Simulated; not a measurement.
# S4GeZrCu2, PBEsol: a self-consistent calculation at fixed positions

Program: an electronic-structure code (development build), plane waves with its own PAW datasets. The cell is a known structure type with other elements put in, at an estimated volume. It was generated, and needn't be a real material.

## Input

Lengths are in Å, energies in eV and positions fractional. Keys for the starting density, mixing and convergence are left out.

```yaml
crystal:
  lattice:
    - [0.0, 5.40281, 0.0]
    - [5.40281, 0.0, 0.0]
    - [2.701405, 2.701405, -5.189988]
  atoms:
    - { symbol: S, position: [0.4, 0.4, 0.7358] }
    - { symbol: S, position: [0.6, 0.1358, 0.2642] }
    - { symbol: S, position: [0.8642, 0.8642, 0.7358] }
    - { symbol: S, position: [0.1358, 0.6, 0.2642] }
    - { symbol: Ge, position: [0.5, 0.5, 0.0] }
    - { symbol: Zr, position: [0.0, 0.0, 0.0] }
    - { symbol: Cu, position: [0.75, 0.25, 0.5] }
    - { symbol: Cu, position: [0.25, 0.75, 0.5] }
kpoints:
  mp_grid: { grid: [4, 4, 4], shift: [0.0, 0.0, 0.0] }
magnetization:
  spin_polarized: false
scf:
  occupations: { method: tetrahedron }
  lower_state_search: "off"
hamiltonian:
  pseudopotentials: { kind: paw }
  xc: pbesol
basis:
  ecutwfc: 420
```

## Result

- Free energy: -25103.0898 eV per cell, -3137.8862 eV per atom (its zero depends on the PAW datasets)
- Valence electrons: 88
- k-points at the start of the run: 13
- Spin: not polarised

Electrons near each atom are the smooth valence density's integral over a sphere (radii in Å: S 1.32, Ge 1.40, Zr 1.40, Cu 1.40). The spheres may overlap, only waves up to 11 Å⁻¹ are summed, and the values aren't ionic charges.

| Atom | Electrons |
|---|---|
| S 1 | 5.56 |
| S 2 | 5.56 |
| S 3 | 5.56 |
| S 4 | 5.56 |
| Ge 5 | 13.45 |
| Zr 6 | 10.22 |
| Cu 7 | 18.87 |
| Cu 8 | 18.87 |

Long-wave Fourier components of the smooth valence density, as its integral over the cell times exp(-iG·r), in electrons:

| h k l | d, Å | Re | Im |
|---|---|---|---|
| 0 0 1 | 5.190 | -14.9 | 0.00 |
| 0 1 0 | 4.793 | -4.28 | 0.00 |
| 0 1 1 | 4.793 | -4.28 | 0.00 |
| 1 0 0 | 4.793 | -4.28 | 0.00 |
| 1 0 1 | 4.793 | -4.28 | 0.00 |
| 1 1 1 | 3.820 | -13.4 | 0.00 |
| 1 -1 0 | 3.820 | -13.4 | 0.00 |
| 1 1 0 | 3.077 | 45.2 | 10.9 |
| 1 1 2 | 3.077 | 45.2 | -10.9 |
| 1 -1 1 | 3.077 | 45.2 | 10.9 |
| 1 -1 -1 | 3.077 | 45.2 | -10.9 |
| 0 1 2 | 2.914 | -2.89 | 0.00 |
| 0 1 -1 | 2.914 | -2.89 | 0.00 |
| 1 0 2 | 2.914 | -2.89 | 0.00 |

This state isn't known to be the ground state.
